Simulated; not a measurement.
# F6PtRb2, PBE: a self-consistent calculation at fixed positions

Program: an electronic-structure code (development build), plane waves with its own PAW datasets. The cell is a known structure type with other elements put in, at an estimated volume. It was generated, and needn't be a real material.

## Input

Lengths are in Å, energies in eV and positions fractional. Keys for the starting density, mixing and convergence are left out.

```yaml
crystal:
  lattice:
    - [6.015958, 0.0, 0.0]
    - [-3.007979, 5.209976, 0.0]
    - [0.0, 0.0, 4.846188]
  atoms:
    - { symbol: F, position: [0.15, 0.85, 0.25] }
    - { symbol: F, position: [0.15, 0.3, 0.25] }
    - { symbol: F, position: [0.7, 0.85, 0.25] }
    - { symbol: F, position: [0.85, 0.15, 0.75] }
    - { symbol: F, position: [0.3, 0.15, 0.75] }
    - { symbol: F, position: [0.85, 0.7, 0.75] }
    - { symbol: Pt, position: [0.0, 0.0, 0.0] }
    - { symbol: Rb, position: [0.3333, 0.6667, 0.74] }
    - { symbol: Rb, position: [0.6667, 0.3333, 0.26] }
kpoints:
  mp_grid: { grid: [4, 4, 4], shift: [0.0, 0.0, 0.5] }
magnetization:
  spin_polarized: false
scf:
  occupations: { method: fermi_dirac, width: 0.0242 }
  lower_state_search: "off"
hamiltonian:
  pseudopotentials: { kind: paw }
  xc: pbe
basis:
  ecutwfc: 420
```

## Result

- Free energy: -23910.4140 eV per cell, -2656.7127 eV per atom (its zero depends on the PAW datasets)
- Energy extrapolated to zero smearing: -23910.4140 eV per cell
- Valence electrons: 78
- k-points at the start of the run: 20
- Spin: not polarised

Electrons near each atom are the smooth valence density's integral over a sphere (radii in Å: F 0.96, Pt 1.40, Rb 1.40). The spheres may overlap, only waves up to 11 Å⁻¹ are summed, and the values aren't ionic charges.

| Atom | Electrons |
|---|---|
| F 1 | 6.68 |
| F 2 | 6.68 |
| F 3 | 6.68 |
| F 4 | 6.68 |
| F 5 | 6.68 |
| F 6 | 6.68 |
| Pt 7 | 17.37 |
| Rb 8 | 7.45 |
| Rb 9 | 7.45 |

Long-wave Fourier components of the smooth valence density, as its integral over the cell times exp(-iG·r), in electrons:

| h k l | d, Å | Re | Im |
|---|---|---|---|
| 1 0 0 | 5.210 | 19.3 | 0.00 |
| 0 1 0 | 5.210 | 19.3 | 0.00 |
| 1 -1 0 | 5.210 | 19.3 | 0.00 |
| 0 0 1 | 4.846 | 13.4 | 0.00 |
| 1 0 1 | 3.548 | 13.1 | 0.00 |
| 1 0 -1 | 3.548 | 11.5 | 0.00 |
| 0 1 1 | 3.548 | 11.5 | 0.00 |
| 0 1 -1 | 3.548 | 13.1 | 0.00 |
| 1 -1 1 | 3.548 | 11.5 | 0.00 |
| 1 -1 -1 | 3.548 | 13.1 | 0.00 |
| 1 1 0 | 3.008 | 9.04 | 0.00 |
| 1 -2 0 | 3.008 | 9.04 | 0.00 |
| 2 -1 0 | 3.008 | 9.04 | 0.00 |
| 2 0 0 | 2.605 | -8.54 | 0.00 |

This state isn't known to be the ground state.
